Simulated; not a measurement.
# Li3BrO, PBE: a self-consistent calculation at fixed positions

Program: an electronic-structure code (development build), plane waves with its own PAW datasets. The cell matches entry 7223666 of the Crystallography Open Database, at 0.981 times its volume per atom.

## Input

Lengths are in Å, energies in eV and positions fractional. Keys for the starting density, mixing and convergence are left out.

```yaml
crystal:
  lattice:
    - [4.030253, 0.0, 0.0]
    - [0.0, 4.030253, 0.0]
    - [0.0, 0.0, 4.030253]
  atoms:
    - { symbol: Li, position: [0.5, 0.0, 0.0] }
    - { symbol: Li, position: [0.0, 0.5, 0.0] }
    - { symbol: Li, position: [0.0, 0.0, 0.5] }
    - { symbol: Br, position: [0.5, 0.5, 0.5] }
    - { symbol: O, position: [0.0, 0.0, 0.0] }
kpoints:
  mp_grid: { grid: [5, 5, 5], shift: [0.5, 0.5, 0.5] }
magnetization:
  spin_polarized: false
scf:
  occupations: { method: fermi_dirac }
  lower_state_search: "off"
hamiltonian:
  pseudopotentials: { kind: paw }
  xc: pbe
basis:
  ecutwfc: 420
```

## Result

- Free energy: -3970.6809 eV per cell, -794.1362 eV per atom (its zero depends on the PAW datasets)
- Energy extrapolated to zero smearing: -3970.6809 eV per cell
- Valence electrons: 22
- k-points at the start of the run: 10
- Spin: not polarised

Electrons near each atom are the smooth valence density's integral over a sphere (radii in Å: Li 1.40, Br 1.40, O 0.95). The spheres may overlap, only waves up to 11 Å⁻¹ are summed, and the values aren't ionic charges.

| Atom | Electrons |
|---|---|
| Li 1 | 3.04 |
| Li 2 | 3.04 |
| Li 3 | 3.04 |
| Br 4 | 6.15 |
| O 5 | 5.66 |

Long-wave Fourier components of the smooth valence density, as its integral over the cell times exp(-iG·r), in electrons:

| h k l | d, Å | Re | Im |
|---|---|---|---|
| 0 0 1 | 4.030 | 3.22 | 0.00 |
| 0 1 0 | 4.030 | 3.22 | 0.00 |
| 1 0 0 | 4.030 | 3.22 | 0.00 |
| 0 1 1 | 2.850 | 5.29 | 0.00 |
| 0 1 -1 | 2.850 | 5.29 | 0.00 |
| 1 0 1 | 2.850 | 5.29 | 0.00 |
| 1 0 -1 | 2.850 | 5.29 | 0.00 |
| 1 1 0 | 2.850 | 5.29 | 0.00 |
| 1 -1 0 | 2.850 | 5.29 | 0.00 |
| 1 1 1 | 2.327 | -2.74 | 0.00 |
| 1 1 -1 | 2.327 | -2.74 | 0.00 |
| 1 -1 1 | 2.327 | -2.74 | 0.00 |
| 1 -1 -1 | 2.327 | -2.74 | 0.00 |
| 0 0 2 | 2.015 | 8.29 | 0.00 |

This state isn't known to be the ground state.
